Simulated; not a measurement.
# B4Ir4Ca2, revPBE: a self-consistent calculation at fixed positions

Program: an electronic-structure code (development build), plane waves with its own PAW datasets. The cell is a slab in vacuum. It was generated, and needn't be a real material.

## Input

Lengths are in Å, energies in eV and positions fractional. Keys for the starting density, mixing and convergence are left out.

```yaml
crystal:
  lattice:
    - [5.464762, 0.0, 0.0]
    - [1.534309, 5.926689, 0.0]
    - [0.0, 0.0, 15.127987]
  atoms:
    - { symbol: B, position: [0.172468, 0.849123, 0.119916] }
    - { symbol: B, position: [0.613374, 0.981963, 0.012041] }
    - { symbol: B, position: [0.001551, 0.399286, 0.084301] }
    - { symbol: B, position: [0.567056, 0.255612, 0.194395] }
    - { symbol: Ir, position: [0.952362, 0.714101, 0.024255] }
    - { symbol: Ir, position: [0.836352, 0.129532, 0.104815] }
    - { symbol: Ir, position: [0.234465, 0.536208, 0.179788] }
    - { symbol: Ir, position: [0.343165, 0.119248, 0.09896] }
    - { symbol: Ca, position: [0.671164, 0.731622, 0.212587] }
    - { symbol: Ca, position: [0.050667, 0.133322, 0.293152] }
kpoints:
  mp_grid: { grid: [4, 3, 1], shift: [0.5, 0.0, 0.0] }
magnetization:
  spin_polarized: false
scf:
  occupations: { method: fermi_dirac, width: 0.0102 }
  lower_state_search: "off"
hamiltonian:
  pseudopotentials: { kind: paw }
  xc: revpbe
basis:
  ecutwfc: 420
```

## Result

- Free energy: -52044.9771 eV per cell, -5204.4977 eV per atom (its zero depends on the PAW datasets)
- Energy extrapolated to zero smearing: -52044.9771 eV per cell
- Valence electrons: 100
- k-points at the start of the run: 6
- Spin: not polarised

Electrons near each atom are the smooth valence density's integral over a sphere (radii in Å: B 1.15, Ir 1.40, Ca 1.40). The spheres may overlap, only waves up to 11 Å⁻¹ are summed, and the values aren't ionic charges.

| Atom | Electrons |
|---|---|
| B 1 | 3.08 |
| B 2 | 2.85 |
| B 3 | 3.01 |
| B 4 | 2.93 |
| Ir 5 | 16.01 |
| Ir 6 | 16.34 |
| Ir 7 | 16.08 |
| Ir 8 | 16.33 |
| Ca 9 | 8.41 |
| Ca 10 | 8.31 |

Long-wave Fourier components of the smooth valence density, as the integral over the cell of the density times exp(-iG·r), in electrons:

| h k l | d, Å | Re | Im |
|---|---|---|---|
| 0 0 1 | 15.128 | 58.6 | -62.5 |
| 0 0 2 | 7.564 | 0.34 | -53.1 |
| 0 1 0 | 5.927 | 9.34 | -2.45 |
| 0 1 1 | 5.518 | 0.85 | -1.12 |
| 0 1 -1 | 5.518 | 13.8 | 5.16 |
| 1 0 0 | 5.290 | 17.4 | -4.87 |
| 0 0 3 | 5.043 | -11.5 | -20.8 |
| 1 0 1 | 4.994 | 3.04 | -5.63 |
| 1 0 -1 | 4.994 | 18.2 | 7.06 |
| 0 1 2 | 4.665 | 2.50 | 0.31 |
| 0 1 -2 | 4.665 | 15.2 | 9.18 |
| 1 1 0 | 4.554 | -8.17 | 15.3 |
| 1 1 1 | 4.361 | -5.09 | 18.0 |
| 1 1 -1 | 4.361 | -13.6 | 16.8 |

This state isn't known to be the ground state.
